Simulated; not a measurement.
# Gd4Ge4Dy4, a composed functional: a self-consistent calculation at fixed positions

Program: an electronic-structure code (development build), plane waves with its own PAW datasets. The cell is a known structure type with other elements put in, then strained and with its atoms displaced. It was generated, and needn't be a real material.

## Input

Lengths are in Å, energies in eV and positions fractional. Keys for the starting density, mixing and convergence are left out.

```yaml
crystal:
  lattice:
    - [7.575902, -0.033715, -0.096656]
    - [-0.019687, 4.4505, -0.037528]
    - [-0.111804, -0.074341, 8.629705]
  atoms:
    - { symbol: Gd, position: [0.161609, 0.240987, 0.098429] }
    - { symbol: Gd, position: [0.369655, 0.749482, 0.564245] }
    - { symbol: Gd, position: [0.649908, 0.251419, 0.424506] }
    - { symbol: Gd, position: [0.852866, 0.756865, 0.924777] }
    - { symbol: Ge, position: [0.268113, 0.201776, 0.381551] }
    - { symbol: Ge, position: [0.246858, 0.769829, 0.880682] }
    - { symbol: Ge, position: [0.780667, 0.201779, 0.113812] }
    - { symbol: Ge, position: [0.741967, 0.782938, 0.602121] }
    - { symbol: Dy, position: [0.053464, 0.277604, 0.67155] }
    - { symbol: Dy, position: [0.442292, 0.730766, 0.155679] }
    - { symbol: Dy, position: [0.513141, 0.215486, 0.828377] }
    - { symbol: Dy, position: [0.969744, 0.770326, 0.321837] }
kpoints:
  mp_grid: { grid: [3, 4, 2], shift: [0.5, 0.5, 0.0] }
magnetization:
  spin_polarized: false
scf:
  occupations: { method: gaussian, width: 0.0947 }
hamiltonian:
  pseudopotentials: { kind: paw }
  xc: { exchange: r2scan, correlation: pbe }
basis:
  ecutwfc: 500
```

## Result

- Free energy: -97011.1767 eV per cell, -8084.2647 eV per atom (its zero depends on the PAW datasets)
- Energy extrapolated to zero smearing: -97011.0028 eV per cell
- Valence electrons: 208
- k-points at the start of the run: 12
- Spin: not polarised

Electrons near each atom are the smooth valence density's integral over a sphere (radii in Å: Gd 1.40, Ge 1.40, Dy 1.40). The spheres may overlap, only waves up to 11 Å⁻¹ are summed, and the values aren't ionic charges.

| Atom | Electrons |
|---|---|
| Gd 1 | 16.13 |
| Gd 2 | 16.07 |
| Gd 3 | 16.02 |
| Gd 4 | 16.02 |
| Ge 5 | 13.35 |
| Ge 6 | 13.24 |
| Ge 7 | 13.22 |
| Ge 8 | 13.24 |
| Dy 9 | 17.81 |
| Dy 10 | 17.90 |
| Dy 11 | 17.87 |
| Dy 12 | 17.84 |

Long-wave Fourier components of the smooth valence density, as its integral over the cell times exp(-iG·r), in electrons:

| h k l | d, Å | Re | Im |
|---|---|---|---|
| 0 0 1 | 8.627 | -0.10 | -3.26 |
| 1 0 0 | 7.574 | -1.79 | -7.31 |
| 1 0 -1 | 5.766 | 4.33 | 1.30 |
| 1 0 1 | 5.620 | 2.78 | -6.68 |
| 0 1 0 | 4.450 | 13.0 | 1.11 |
| 0 0 2 | 4.313 | 3.67 | -2.41 |
| 0 1 -1 | 3.983 | 2.80 | 3.58 |
| 0 1 1 | 3.927 | -0.08 | -0.32 |
| 1 -1 0 | 3.852 | 1.41 | 2.75 |
| 1 1 0 | 3.821 | -3.54 | 2.62 |
| 1 0 -2 | 3.790 | -5.31 | 9.42 |
| 2 0 0 | 3.787 | -6.69 | 10.2 |
| 1 0 2 | 3.707 | -8.26 | 4.85 |
| 1 1 -1 | 3.530 | 6.56 | 12.8 |

This state isn't known to be the ground state.
